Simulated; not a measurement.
# Rh2Cu2S4, PBEsol with spin-orbit coupling: a self-consistent calculation at fixed positions

Program: an electronic-structure code (development build), plane waves with its own PAW datasets. The cell is a known structure type with other elements put in, at an estimated volume. It was generated, and needn't be a real material.

## Input

Lengths are in Å, energies in eV and positions fractional. Keys for the starting density, mixing and convergence are left out.

```yaml
crystal:
  lattice:
    - [0.0, 5.30539805, 0.0]
    - [5.30539805, 0.0, 0.0]
    - [2.65269903, 2.65269903, -5.29256659]
  atoms:
    - { symbol: Rh, position: [0.0, 0.0, 0.0], spin: 1, spin_axis: [0.40891, 0.40891, -0.81584] }
    - { symbol: Rh, position: [0.75, 0.25, 0.5], spin: 1, spin_axis: [0.40891, 0.40891, -0.81584] }
    - { symbol: Cu, position: [0.5, 0.5, 0.0], spin: 1, spin_axis: [0.40891, 0.40891, -0.81584] }
    - { symbol: Cu, position: [0.25, 0.75, 0.5], spin: 1, spin_axis: [0.40891, 0.40891, -0.81584] }
    - { symbol: S, position: [0.375, 0.4107, 0.75] }
    - { symbol: S, position: [0.5893, 0.125, 0.25] }
    - { symbol: S, position: [0.875, 0.8393, 0.75] }
    - { symbol: S, position: [0.1607, 0.625, 0.25] }
kpoints:
  mp_grid: { grid: [4, 4, 4], shift: [0.0, 0.0, 0.5] }
magnetization:
  noncollinear: true
  spin_orbit: true
scf:
  occupations: { method: fermi_dirac, width: 0.0867 }
hamiltonian:
  pseudopotentials: { kind: paw_fr }
  xc: pbesol
basis:
  ecutwfc: 420
```

## Result

- Free energy: -29399.7271 eV per cell, -3674.9659 eV per atom (its zero depends on the PAW datasets)
- Energy extrapolated to zero smearing: -29399.6220 eV per cell
- Valence electrons: 96
- k-points at the start of the run: 32
- Spin: spinor wavefunctions, with every site's spin moment under 0.01 μB

Electrons near each atom are the smooth valence density's integral over a sphere (radii in Å: Rh 1.40, Cu 1.40, S 1.32). The spheres may overlap, only waves up to 11 Å⁻¹ are summed, and the values aren't ionic charges.

| Atom | Electrons |
|---|---|
| Rh 1 | 16.14 |
| Rh 2 | 16.14 |
| Cu 3 | 19.17 |
| Cu 4 | 19.17 |
| S 5 | 5.45 |
| S 6 | 5.45 |
| S 7 | 5.45 |
| S 8 | 5.45 |

Long-wave Fourier components of the smooth valence density, as its integral over the cell times exp(-iG·r), in electrons:

| h k l | d, Å | Re | Im |
|---|---|---|---|
| 0 1 1 | 4.743 | -4.30 | -4.30 |
| 1 0 1 | 4.743 | -4.30 | 4.30 |
| 0 1 0 | 4.743 | -4.30 | 4.30 |
| 1 0 0 | 4.743 | -4.30 | -4.30 |
| 1 1 2 | 3.061 | 50.9 | -10.3 |
| 1 -1 1 | 3.061 | 50.9 | 10.3 |
| 1 -1 -1 | 3.061 | 50.9 | -10.3 |
| 1 1 0 | 3.061 | 50.9 | 10.3 |
| 0 1 2 | 2.938 | -3.17 | 3.17 |
| 1 0 2 | 2.938 | -3.17 | -3.17 |
| 0 1 -1 | 2.938 | -3.17 | -3.17 |
| 1 0 -1 | 2.938 | -3.17 | 3.17 |
| 0 2 1 | 2.653 | 38.8 | 0.00 |
| 2 0 1 | 2.653 | 38.8 | 0.00 |

This state isn't known to be the ground state.
